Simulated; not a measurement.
# Pb2O7N2F2, revPBE: a self-consistent calculation at fixed positions

Program: an electronic-structure code (development build), plane waves with its own PAW datasets. The cell is strained, with displaced atoms. It was generated, and needn't be a real material.

## Input

Lengths are in Å, energies in eV and positions fractional. Keys for the starting density, mixing and convergence are left out.

```yaml
crystal:
  lattice:
    - [-5.020571, -0.021356, -0.130449]
    - [0.123829, -0.000276, 4.827357]
    - [0.09301, 7.298789, 2.413255]
  atoms:
    - { symbol: Pb, position: [0.010902, 0.135474, 0.756798] }
    - { symbol: Pb, position: [0.992181, 0.877493, 0.243578] }
    - { symbol: O, position: [0.515298, 0.292724, 0.755979] }
    - { symbol: O, position: [0.49711, 0.04369, 0.237481] }
    - { symbol: O, position: [0.287914, 0.680105, 0.619234] }
    - { symbol: O, position: [0.700471, 0.312283, 0.364707] }
    - { symbol: O, position: [0.714872, 0.698428, 0.625688] }
    - { symbol: O, position: [0.290388, 0.321403, 0.365711] }
    - { symbol: "N", position: [0.501022, 0.534221, 0.684552] }
    - { symbol: "N", position: [0.491091, 0.23202, 0.31222] }
    - { symbol: F, position: [0.749524, 0.753464, 0.006877] }
    - { symbol: F, position: [0.241446, 0.752691, 0.994473] }
    - { symbol: O, position: [0.010365, 0.294897, 0.001174] }
kpoints:
  mp_grid: { grid: [4, 4, 3], shift: [0.5, 0.5, 0.5] }
magnetization:
  spin_polarized: false
scf:
  occupations: { method: fermi_dirac }
  lower_state_search: "off"
hamiltonian:
  pseudopotentials: { kind: paw }
  xc: revpbe
total_charge: 2
basis:
  ecutwfc: 420
```

## Result

- Free energy: -30197.3384 eV per cell, -2322.8722 eV per atom (its zero depends on the PAW datasets)
- Energy extrapolated to zero smearing: -30197.0821 eV per cell
- Valence electrons: 92
- k-points at the start of the run: 24
- Spin: not polarised

Electrons near each atom are the smooth valence density's integral over a sphere (radii in Å: Pb 1.40, O 0.95, N 1.02, F 0.96). The spheres may overlap, only waves up to 11 Å⁻¹ are summed, and the values aren't ionic charges.

| Atom | Electrons |
|---|---|
| Pb 1 | 11.63 |
| Pb 2 | 11.61 |
| O 3 | 6.21 |
| O 4 | 5.97 |
| O 5 | 5.74 |
| O 6 | 5.99 |
| O 7 | 5.76 |
| O 8 | 5.90 |
| N 9 | 6.87 |
| N 10 | 7.03 |
| F 11 | 6.49 |
| F 12 | 6.46 |
| O 13 | 5.27 |

Long-wave Fourier components of the smooth valence density, as its integral over the cell times exp(-iG·r), in electrons:

| h k l | d, Å | Re | Im |
|---|---|---|---|
| 0 0 1 | 7.299 | 1.77 | -0.74 |
| 1 0 0 | 5.015 | 2.77 | -0.38 |
| 0 1 0 | 4.580 | 4.89 | -2.20 |
| 0 1 1 | 4.579 | 6.73 | -2.55 |
| 1 0 -1 | 4.150 | 11.3 | -0.56 |
| 1 0 1 | 4.117 | 12.4 | 0.51 |
| 0 0 2 | 3.649 | -15.8 | -0.67 |
| 1 -1 -1 | 3.472 | 11.7 | -3.05 |
| 1 -1 0 | 3.463 | 12.6 | -3.48 |
| 0 1 -1 | 3.426 | 6.57 | 16.1 |
| 0 1 2 | 3.425 | 7.51 | 17.7 |
| 1 1 0 | 3.307 | 10.2 | 4.41 |
| 1 1 1 | 3.298 | 11.9 | 3.20 |
| 1 0 -2 | 2.963 | 1.53 | -0.69 |

This state isn't known to be the ground state.
